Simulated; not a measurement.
# Al16As15C, r2SCAN: a self-consistent calculation at fixed positions

Program: an electronic-structure code (development build), plane waves with its own PAW datasets. The cell is a crystal's, with a point defect. It was generated, and needn't be a real material.

## Input

Lengths are in Å, energies in eV and positions fractional. Keys for the starting density, mixing and convergence are left out.

```yaml
crystal:
  lattice:
    - [-5.6337964, 5.6337964, 5.6337964]
    - [5.6337964, -5.6337964, 5.6337964]
    - [5.6337964, 5.6337964, -5.6337964]
  atoms:
    - { symbol: Al, position: [0.0, 0.0, 0.0] }
    - { symbol: Al, position: [0.0, 0.25, 0.75] }
    - { symbol: Al, position: [0.0, 0.5, 0.5] }
    - { symbol: Al, position: [0.0, 0.75, 0.25] }
    - { symbol: Al, position: [0.25, 0.0, 0.75] }
    - { symbol: Al, position: [0.25, 0.25, 0.5] }
    - { symbol: Al, position: [0.25, 0.5, 0.25] }
    - { symbol: Al, position: [0.25, 0.75, 0.0] }
    - { symbol: Al, position: [0.5, 0.0, 0.5] }
    - { symbol: Al, position: [0.5, 0.25, 0.25] }
    - { symbol: Al, position: [0.5, 0.5, 0.0] }
    - { symbol: Al, position: [0.5, 0.75, 0.75] }
    - { symbol: Al, position: [0.75, 0.0, 0.25] }
    - { symbol: Al, position: [0.75, 0.25, 0.0] }
    - { symbol: Al, position: [0.75, 0.5, 0.75] }
    - { symbol: Al, position: [0.75, 0.75, 0.5] }
    - { symbol: As, position: [0.25, 0.25, 0.25] }
    - { symbol: As, position: [0.25, 0.5, 0.0] }
    - { symbol: As, position: [0.25, 0.75, 0.75] }
    - { symbol: As, position: [0.25, 0.0, 0.5] }
    - { symbol: As, position: [0.5, 0.25, 0.0] }
    - { symbol: As, position: [0.5, 0.5, 0.75] }
    - { symbol: As, position: [0.5, 0.75, 0.5] }
    - { symbol: As, position: [0.5, 0.0, 0.25] }
    - { symbol: As, position: [0.75, 0.25, 0.75] }
    - { symbol: As, position: [0.75, 0.5, 0.5] }
    - { symbol: As, position: [0.75, 0.75, 0.25] }
    - { symbol: As, position: [0.75, 0.0, 0.0] }
    - { symbol: As, position: [0.0, 0.25, 0.5] }
    - { symbol: As, position: [0.0, 0.5, 0.25] }
    - { symbol: As, position: [0.0, 0.75, 0.0] }
    - { symbol: C, position: [0.0, 0.0, 0.75], spin: 1.0 }
kpoints:
  mp_grid: { grid: [3, 3, 3], shift: [0.0, 0.0, 0.0] }
magnetization:
  spin_polarized: true
scf:
  occupations: { method: gaussian, width: 0.0867 }
hamiltonian:
  pseudopotentials: { kind: paw }
  xc: r2scan
basis:
  ecutwfc: 500
```

## Result

- Free energy: -81881.6210 eV per cell, -2558.8007 eV per atom (its zero depends on the PAW datasets)
- Energy extrapolated to zero smearing: -81881.6150 eV per cell
- Valence electrons: 277
- k-points at the start of the run: 4
- Spin: collinear, with every site's spin moment under 0.01 μB

Electrons near each atom are the smooth valence density's integral over a sphere (radii in Å: Al 1.40, As 1.40, C 1.06). The spheres may overlap, only waves up to 11 Å⁻¹ are summed, and the values aren't ionic charges.

| Atom | Electrons |
|---|---|
| Al 1 | 2.07 |
| Al 2 | 2.07 |
| Al 3 | 2.22 |
| Al 4 | 2.22 |
| Al 5 | 2.07 |
| Al 6 | 2.22 |
| Al 7 | 2.22 |
| Al 8 | 2.22 |
| Al 9 | 2.22 |
| Al 10 | 2.22 |
| Al 11 | 2.22 |
| Al 12 | 2.22 |
| Al 13 | 2.22 |
| Al 14 | 2.22 |
| Al 15 | 2.22 |
| Al 16 | 2.07 |
| As 17 | 14.37 |
| As 18 | 14.37 |
| As 19 | 14.37 |
| As 20 | 14.37 |
| As 21 | 14.37 |
| As 22 | 14.38 |
| As 23 | 14.37 |
| As 24 | 14.38 |
| As 25 | 14.37 |
| As 26 | 14.37 |
| As 27 | 14.37 |
| As 28 | 14.37 |
| As 29 | 14.37 |
| As 30 | 14.38 |
| As 31 | 14.37 |
| C 32 | 3.30 |

Long-wave Fourier components of the smooth valence density, as its integral over the cell times exp(-iG·r), in electrons:

| h k l | d, Å | Re | Im |
|---|---|---|---|
| 0 0 1 | 7.967 | 0.00 | -10.2 |
| 0 1 0 | 7.967 | -10.2 | 0.00 |
| 0 1 -1 | 7.967 | 0.00 | 10.2 |
| 1 0 0 | 7.967 | -10.2 | 0.00 |
| 1 0 -1 | 7.967 | 0.00 | 10.2 |
| 1 -1 0 | 7.967 | -10.2 | 0.00 |
| 1 1 -1 | 5.634 | 0.00 | 9.63 |
| 1 -1 1 | 5.634 | 0.00 | -9.63 |
| 1 -1 -1 | 5.634 | 0.00 | 9.63 |
| 2 -1 -1 | 4.600 | -0.03 | 9.16 |
| 0 1 1 | 4.600 | -0.03 | -9.16 |
| 0 1 -2 | 4.600 | 9.16 | -0.03 |
| 0 2 -1 | 4.600 | -0.03 | 9.16 |
| 1 0 1 | 4.600 | -0.03 | -9.16 |

This state isn't known to be the ground state.
